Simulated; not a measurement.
# Ge2O10Li2Ta2, revPBE: a self-consistent calculation at fixed positions

Program: an electronic-structure code (development build), plane waves with its own PAW datasets. The cell matches entry 1535358 of the Crystallography Open Database, at 1.015 times its volume per atom.

## Input

Lengths are in Å, energies in eV and positions fractional. Keys for the starting density, mixing and convergence are left out.

```yaml
crystal:
  lattice:
    - [3.813872, 4.085752, 0.0]
    - [3.813872, -4.085752, 0.0]
    - [3.722216, 0.0, -6.565618]
  atoms:
    - { symbol: Ge, position: [0.3603, 0.6397, 0.75] }
    - { symbol: Ge, position: [0.6397, 0.3603, 0.25] }
    - { symbol: O, position: [0.7018, 0.6972, 0.6474] }
    - { symbol: O, position: [0.3028, 0.2982, 0.8526] }
    - { symbol: O, position: [0.2982, 0.3028, 0.3526] }
    - { symbol: O, position: [0.6972, 0.7018, 0.1474] }
    - { symbol: O, position: [0.2398, 0.7666, 0.9359] }
    - { symbol: O, position: [0.2334, 0.7602, 0.5641] }
    - { symbol: O, position: [0.7602, 0.2334, 0.0641] }
    - { symbol: O, position: [0.7666, 0.2398, 0.4359] }
    - { symbol: O, position: [0.0688, 0.9312, 0.25] }
    - { symbol: O, position: [0.9312, 0.0688, 0.75] }
    - { symbol: Li, position: [0.292, 0.708, 0.25] }
    - { symbol: Li, position: [0.708, 0.292, 0.75] }
    - { symbol: Ta, position: [0.0, 0.0, 0.0] }
    - { symbol: Ta, position: [0.0, 0.0, 0.5] }
kpoints:
  mp_grid: { grid: [4, 4, 3], shift: [0.0, 0.0, 0.5] }
magnetization:
  spin_polarized: false
scf:
  occupations: { method: fermi_dirac, width: 0.0737 }
  lower_state_search: "off"
hamiltonian:
  pseudopotentials: { kind: paw }
  xc: revpbe
basis:
  ecutwfc: 420
```

## Result

- Free energy: -34590.1600 eV per cell, -2161.8850 eV per atom (its zero depends on the PAW datasets)
- Energy extrapolated to zero smearing: -34590.1600 eV per cell
- Valence electrons: 120
- k-points at the start of the run: 17
- Spin: not polarised

Electrons near each atom are the smooth valence density's integral over a sphere (radii in Å: Ge 1.40, O 0.95, Li 1.40, Ta 1.40). The spheres may overlap, only waves up to 11 Å⁻¹ are summed, and the values aren't ionic charges.

| Atom | Electrons |
|---|---|
| Ge 1 | 15.00 |
| Ge 2 | 15.00 |
| O 3 | 5.82 |
| O 4 | 5.82 |
| O 5 | 5.82 |
| O 6 | 5.82 |
| O 7 | 5.82 |
| O 8 | 5.82 |
| O 9 | 5.82 |
| O 10 | 5.82 |
| O 11 | 5.84 |
| O 12 | 5.84 |
| Li 13 | 3.24 |
| Li 14 | 3.24 |
| Ta 15 | 11.78 |
| Ta 16 | 11.78 |

Long-wave Fourier components of the smooth valence density, as its integral over the cell times exp(-iG·r), in electrons:

| h k l | d, Å | Re | Im |
|---|---|---|---|
| 0 1 0 | 5.151 | 8.14 | 0.00 |
| 1 0 0 | 5.151 | 8.14 | 0.00 |
| 0 1 1 | 5.113 | -16.8 | 0.00 |
| 1 0 1 | 5.113 | 16.8 | 0.00 |
| 1 -1 0 | 4.086 | 16.4 | 0.00 |
| 1 -1 1 | 3.469 | -23.7 | 0.00 |
| 1 -1 -1 | 3.469 | 23.7 | 0.00 |
| 0 1 -1 | 3.460 | 15.7 | 0.00 |
| 1 0 -1 | 3.460 | -15.7 | 0.00 |
| 0 1 2 | 3.426 | 40.2 | 0.00 |
| 1 0 2 | 3.426 | 40.2 | 0.00 |
| 1 1 0 | 3.318 | 51.1 | 0.00 |
| 0 0 2 | 3.283 | -11.4 | 0.00 |
| 1 1 2 | 3.278 | -12.1 | 0.00 |

This state isn't known to be the ground state.
